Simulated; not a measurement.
# Cl12Be6, PBE: a self-consistent calculation at fixed positions

Program: an electronic-structure code (development build), plane waves with its own PAW datasets. The cell is a slab in vacuum. It was generated, and needn't be a real material.

## Input

Lengths are in Å, energies in eV and positions fractional. Keys for the starting density, mixing and convergence are left out.

```yaml
crystal:
  lattice:
    - [5.329734, 0.0, 0.0]
    - [2.68074, 5.607934, 0.0]
    - [0.0, 0.0, 28.23177993]
  atoms:
    - { symbol: Cl, position: [0.269188, 0.96776, 0.35207425] }
    - { symbol: Cl, position: [0.440662, 0.540853, 0.51359635] }
    - { symbol: Cl, position: [0.672184, 0.129552, 0.68289419] }
    - { symbol: Cl, position: [0.969106, 0.612893, 0.31781918] }
    - { symbol: Cl, position: [0.219553, 0.173257, 0.48053783] }
    - { symbol: Cl, position: [0.429962, 0.758557, 0.6436465] }
    - { symbol: Cl, position: [0.504073, 0.414354, 0.39932328] }
    - { symbol: Cl, position: [0.756282, 0.969959, 0.56270414] }
    - { symbol: Cl, position: [0.962369, 0.561423, 0.72883249] }
    - { symbol: Cl, position: [0.691055, 0.157253, 0.27116751] }
    - { symbol: Cl, position: [0.920765, 0.757014, 0.43539235] }
    - { symbol: Cl, position: [0.122366, 0.377042, 0.60268346] }
    - { symbol: Be, position: [0.166181, 0.707353, 0.3778667] }
    - { symbol: Be, position: [0.377018, 0.245617, 0.5385494] }
    - { symbol: Be, position: [0.568098, 0.875779, 0.71332213] }
    - { symbol: Be, position: [0.062679, 0.910225, 0.29353291] }
    - { symbol: Be, position: [0.269191, 0.467335, 0.4640894] }
    - { symbol: Be, position: [0.501589, 0.03349, 0.62557497] }
kpoints:
  mp_grid: { grid: [4, 3, 1], shift: [0.5, 0.0, 0.0] }
magnetization:
  spin_polarized: false
scf:
  occupations: { method: fermi_dirac }
hamiltonian:
  pseudopotentials: { kind: paw }
  xc: pbe
basis:
  ecutwfc: 420
efield:
  axis: 3
  dipole_correction: true
  amplitude: 0.153
```

## Result

- Free energy: -13531.7294 eV per cell, -751.7627 eV per atom (its zero depends on the PAW datasets)
- Energy extrapolated to zero smearing: -13531.7294 eV per cell
- Valence electrons: 96
- k-points at the start of the run: 6
- Spin: not polarised

Electrons near each atom are the smooth valence density's integral over a sphere (radii in Å: Cl 1.28, Be 1.31). The spheres may overlap, only waves up to 11 Å⁻¹ are summed, and the values aren't ionic charges.

| Atom | Electrons |
|---|---|
| Cl 1 | 6.25 |
| Cl 2 | 6.36 |
| Cl 3 | 6.25 |
| Cl 4 | 6.20 |
| Cl 5 | 6.32 |
| Cl 6 | 6.23 |
| Cl 7 | 6.29 |
| Cl 8 | 6.24 |
| Cl 9 | 6.15 |
| Cl 10 | 6.21 |
| Cl 11 | 6.29 |
| Cl 12 | 6.20 |
| Be 13 | 2.38 |
| Be 14 | 2.26 |
| Be 15 | 1.54 |
| Be 16 | 1.84 |
| Be 17 | 2.76 |
| Be 18 | 2.20 |

Long-wave Fourier components of the smooth valence density, as its integral over the cell times exp(-iG·r), in electrons:

| h k l | d, Å | Re | Im |
|---|---|---|---|
| 0 0 1 | 28.232 | -61.3 | -0.36 |
| 0 0 2 | 14.116 | 1.19 | 0.59 |
| 0 0 3 | 9.411 | 19.0 | -0.54 |
| 0 0 4 | 7.058 | -0.75 | 0.44 |
| 0 0 5 | 5.646 | -10.5 | -0.80 |
| 0 1 0 | 5.608 | -1.57 | 0.81 |
| 0 1 1 | 5.500 | 1.20 | -2.84 |
| 0 1 -1 | 5.500 | 2.43 | 2.05 |
| 0 1 2 | 5.212 | -7.32 | -5.66 |
| 0 1 -2 | 5.212 | 1.33 | 1.80 |
| 1 1 0 | 4.819 | -6.60 | 15.7 |
| 0 1 3 | 4.817 | 11.1 | 14.3 |
| 0 1 -3 | 4.817 | -2.58 | -2.94 |
| 1 0 0 | 4.809 | -1.10 | -0.73 |

This state isn't known to be the ground state.
